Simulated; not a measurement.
# P2Na4Hg, PBE0: a self-consistent calculation at fixed positions

Program: an electronic-structure code (development build), plane waves with its own PAW datasets. The cell is a crystal's, with a point defect. It was generated, and needn't be a real material.

## Input

Lengths are in Å, energies in eV and positions fractional. Keys for the starting density, mixing and convergence are left out.

```yaml
crystal:
  lattice:
    - [4.977242, 0.000252, -0.010385]
    - [-2.488403, 4.324723, -0.003644]
    - [-0.017735, -2.900511, 8.409168]
  atoms:
    - { symbol: P, position: [0.206392, 0.450498, 0.656467] }
    - { symbol: Na, position: [0.810571, 0.644448, 0.37862] }
    - { symbol: Hg, position: [0.00367, 0.932616, 0.990608] }
    - { symbol: P, position: [0.108547, 0.218536, 0.249662] }
    - { symbol: Na, position: [0.925319, 0.818477, 0.706131] }
    - { symbol: Na, position: [0.406216, 0.802458, 0.181325] }
    - { symbol: Na, position: [0.568751, 0.185216, 0.817676] }
kpoints:
  mp_grid: { grid: [3, 3, 1], shift: [0, 0, 0] }
magnetization:
  spin_polarized: false
scf:
  occupations: { method: fermi_dirac }
hamiltonian:
  pseudopotentials: { kind: paw }
  xc: pbe0
basis:
  ecutwfc: 420
```

## Result

The hybrid ran on the mesh above. Its free energy and density were then corrected to a 4×5×2 mesh, by adding the change that a PBE run showed between the two meshes.

- Free energy: -21272.4750 eV per cell, -3038.9250 eV per atom (its zero depends on the PAW datasets)
- Valence electrons: 66
- k-points at the start of the run: 5
- Spin: not polarised

Electrons near each atom are the smooth valence density's integral over a sphere (radii in Å: P 1.39, Na 1.40, Hg 1.40). The spheres may overlap, only waves up to 11 Å⁻¹ are summed, and the values aren't ionic charges.

| Atom | Electrons |
|---|---|
| P 1 | 4.11 |
| Na 2 | 8.19 |
| Hg 3 | 18.77 |
| P 4 | 4.54 |
| Na 5 | 8.55 |
| Na 6 | 8.29 |
| Na 7 | 8.26 |

Long-wave Fourier components of the smooth valence density, as its integral over the cell times exp(-iG·r), in electrons:

| h k l | d, Å | Re | Im |
|---|---|---|---|
| 0 0 1 | 8.403 | 14.7 | 2.77 |
| 0 1 -1 | 4.266 | 13.1 | -3.38 |
| 1 -1 0 | 4.253 | 14.7 | -13.1 |
| 1 0 0 | 4.248 | 15.3 | 3.90 |
| 0 0 2 | 4.202 | -4.99 | 2.33 |
| 1 0 -1 | 4.089 | 10.2 | -8.26 |
| 0 1 0 | 4.086 | 15.5 | 15.2 |
| 1 -1 1 | 4.079 | 13.1 | -0.60 |
| 0 1 -2 | 3.573 | 0.92 | 5.06 |
| 1 -1 -1 | 3.562 | -3.96 | -4.10 |
| 1 0 1 | 3.551 | 0.68 | -1.87 |
| 1 0 -2 | 3.287 | 25.8 | -0.02 |
| 0 1 1 | 3.276 | 25.0 | 5.14 |
| 1 -1 2 | 3.275 | 25.7 | -1.84 |

This state isn't known to be the ground state.
